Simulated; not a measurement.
# SnCoS4Cu2, PBE +U with spin-orbit coupling: a self-consistent calculation at fixed positions

Program: an electronic-structure code (development build), plane waves with its own PAW datasets. The cell matches entry 1533607 of the Crystallography Open Database, at 1.020 times its volume per atom.

## Input

Lengths are in Å, energies in eV and positions fractional. Keys for the starting density, mixing and convergence are left out.

```yaml
crystal:
  lattice:
    - [-2.71608648, 2.71608648, 5.4310655]
    - [2.71608648, -2.71608648, 5.4310655]
    - [2.71608648, 2.71608648, -5.4310655]
  atoms:
    - { symbol: Sn, position: [0.5, 0.5, 0.0] }
    - { symbol: Co, position: [0.0, 0.0, 0.0], spin: 3, spin_axis: [0.4083, 0.4083, -0.81644] }
    - { symbol: S, position: [0.3753, 0.3753, 0.4842] }
    - { symbol: S, position: [0.6247, 0.1089, 0.0] }
    - { symbol: S, position: [0.8911, 0.8911, 0.5158] }
    - { symbol: S, position: [0.1089, 0.6247, 0.0] }
    - { symbol: Cu, position: [0.75, 0.25, 0.5], spin: -1, spin_axis: [0.4083, 0.4083, -0.81644] }
    - { symbol: Cu, position: [0.25, 0.75, 0.5], spin: 1, spin_axis: [0.4083, 0.4083, -0.81644] }
kpoints:
  mp_grid: { grid: [4, 4, 5], shift: [0.5, 0.5, 0.5] }
magnetization:
  noncollinear: true
  spin_orbit: true
scf:
  occupations: { method: fermi_dirac }
hamiltonian:
  pseudopotentials: { kind: paw_fr }
  xc: pbe
  hubbard:
    projectors: all-electron-ortho-atomic
    sites:
      - { species: Co, l: d, u_eff: 5.62 }
      - { species: Cu, l: d, u_eff: 6.57 }
basis:
  ecutwfc: 420
```

## Result

- Free energy: -28011.9109 eV per cell, -3501.4889 eV per atom (its zero depends on the PAW datasets)
- Energy extrapolated to zero smearing: -28011.9106 eV per cell
- Valence electrons: 93
- k-points at the start of the run: 80
- Spin: spinor wavefunctions
- Total spin moment of the cell: about (1.2, 1.2, -2.5) μB

Electrons near each atom are the smooth valence density's integral over a sphere (radii in Å: Sn 1.40, Co 1.39, S 1.32, Cu 1.40). The spheres may overlap, only waves up to 11 Å⁻¹ are summed, and the values aren't ionic charges. The spin moments are the program's own, under a smooth weight round each atom that overlaps its neighbours', so an atom can show some of a neighbour's spin and they needn't add up to the total.

| Atom | Electrons | Spin moment (x, y, z), μB |
|---|---|---|
| Sn 1 | 12.28 | 0.01, 0.01, -0.01 |
| Co 2 | 16.23 | 0.99, 0.99, -2.07 |
| S 3 | 5.45 | 0.02, 0.02, -0.04 |
| S 4 | 5.45 | 0.02, 0.02, -0.04 |
| S 5 | 5.45 | 0.02, 0.02, -0.04 |
| S 6 | 5.45 | 0.02, 0.02, -0.04 |
| Cu 7 | 18.83 | 0.01, 0.01, -0.02 |
| Cu 8 | 18.83 | 0.01, 0.01, -0.02 |

Eigenvalues of the Hubbard occupation matrices (spin and orbital together):

- Co 2 3d: 0.12 0.12 0.12 0.99 0.99 0.99 0.99 0.99 1.00 1.00
- Cu 7 3d: 0.98 0.98 0.99 0.99 0.99 0.99 0.99 0.99 0.99 0.99
- Cu 8 3d: 0.98 0.98 0.99 0.99 0.99 0.99 0.99 0.99 0.99 0.99

Long-wave Fourier components of the smooth valence density, as its integral over the cell times exp(-iG·r), in electrons:

| h k l | d, Å | Re | Im |
|---|---|---|---|
| 1 1 -1 | 5.431 | -10.1 | 0.00 |
| 0 1 0 | 4.859 | 4.49 | 0.00 |
| 0 1 -1 | 4.859 | 4.49 | 0.00 |
| 1 0 0 | 4.859 | 4.49 | 0.00 |
| 1 0 -1 | 4.859 | 4.49 | 0.00 |
| 0 0 1 | 3.841 | -8.73 | 0.00 |
| 1 -1 0 | 3.841 | -8.73 | 0.00 |
| 0 2 -1 | 3.136 | 50.9 | -11.3 |
| 1 1 0 | 3.136 | 50.9 | 11.3 |
| 1 1 -2 | 3.136 | 50.9 | 11.3 |
| 2 0 -1 | 3.136 | 50.9 | -11.3 |
| 1 2 -2 | 3.013 | 3.99 | 0.00 |
| 1 2 -1 | 3.013 | 3.99 | 0.00 |
| 2 1 -2 | 3.013 | 3.99 | 0.00 |

This state isn't known to be the ground state.
